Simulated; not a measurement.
# CH4, ωPBEh: a self-consistent calculation at fixed positions

Program: an electronic-structure code (development build), plane waves with its own PAW datasets. The system is an isolated atom, molecule or cluster in a periodic box.

## Input

Lengths are in Å, energies in eV and positions fractional. Keys for the starting density, mixing and convergence are left out.

```yaml
crystal:
  lattice:
    - [13.334703, 0.0, 0.0]
    - [0.0, 13.365816, 0.0]
    - [0.0, 0.0, 13.351109]
  atoms:
    - { symbol: C, position: [0.498573061, 0.504452413, 0.514574887] }
    - { symbol: H, position: [0.559432164, 0.53233098, 0.55997356] }
    - { symbol: H, position: [0.526122052, 0.49031098, 0.44002644] }
    - { symbol: H, position: [0.469038526, 0.439542255, 0.547397853] }
    - { symbol: H, position: [0.440567836, 0.560457745, 0.509042461] }
kpoints:
  mp_grid: { grid: [1, 1, 1], shift: [0, 0, 0] }
magnetization:
  spin_polarized: false
scf:
  occupations: { method: fermi_dirac }
hamiltonian:
  pseudopotentials: { kind: paw }
  xc: wpbeh
basis:
  ecutwfc: 420
```

## Result

- Free energy: -316.0489 eV per cell, -63.2098 eV per atom (its zero depends on the PAW datasets)
- Valence electrons: 8
- k-points at the start of the run: 1
- Spin: not polarised

Electrons near each atom are the smooth valence density's integral over a sphere (radii in Å: C 1.06, H 0.66). The spheres may overlap, only waves up to 11 Å⁻¹ are summed, and the values aren't ionic charges.

| Atom | Electrons |
|---|---|
| C 1 | 4.69 |
| H 2 | 0.89 |
| H 3 | 0.89 |
| H 4 | 0.93 |
| H 5 | 0.89 |

Long-wave Fourier components of the smooth valence density, as its integral over the cell times exp(-iG·r), in electrons:

| h k l | d, Å | Re | Im |
|---|---|---|---|
| 0 1 0 | 13.366 | -7.65 | 0.25 |
| 0 0 1 | 13.351 | -7.62 | 0.70 |
| 1 0 0 | 13.335 | -7.65 | -0.06 |
| 0 1 1 | 9.446 | 7.26 | -0.90 |
| 0 1 -1 | 9.446 | 7.30 | 0.41 |
| 1 1 0 | 9.440 | 7.31 | -0.18 |
| 1 -1 0 | 9.440 | 7.31 | 0.25 |
| 1 0 1 | 9.435 | 7.29 | -0.57 |
| 1 0 -1 | 9.435 | 7.27 | 0.74 |
| 1 1 1 | 7.708 | -6.96 | 0.73 |
| 1 1 -1 | 7.708 | -6.99 | -0.42 |
| 1 -1 1 | 7.708 | -6.98 | 0.38 |
| 1 -1 -1 | 7.708 | -6.94 | -0.92 |
| 0 2 0 | 6.683 | 6.69 | -0.45 |

This state isn't known to be the ground state.
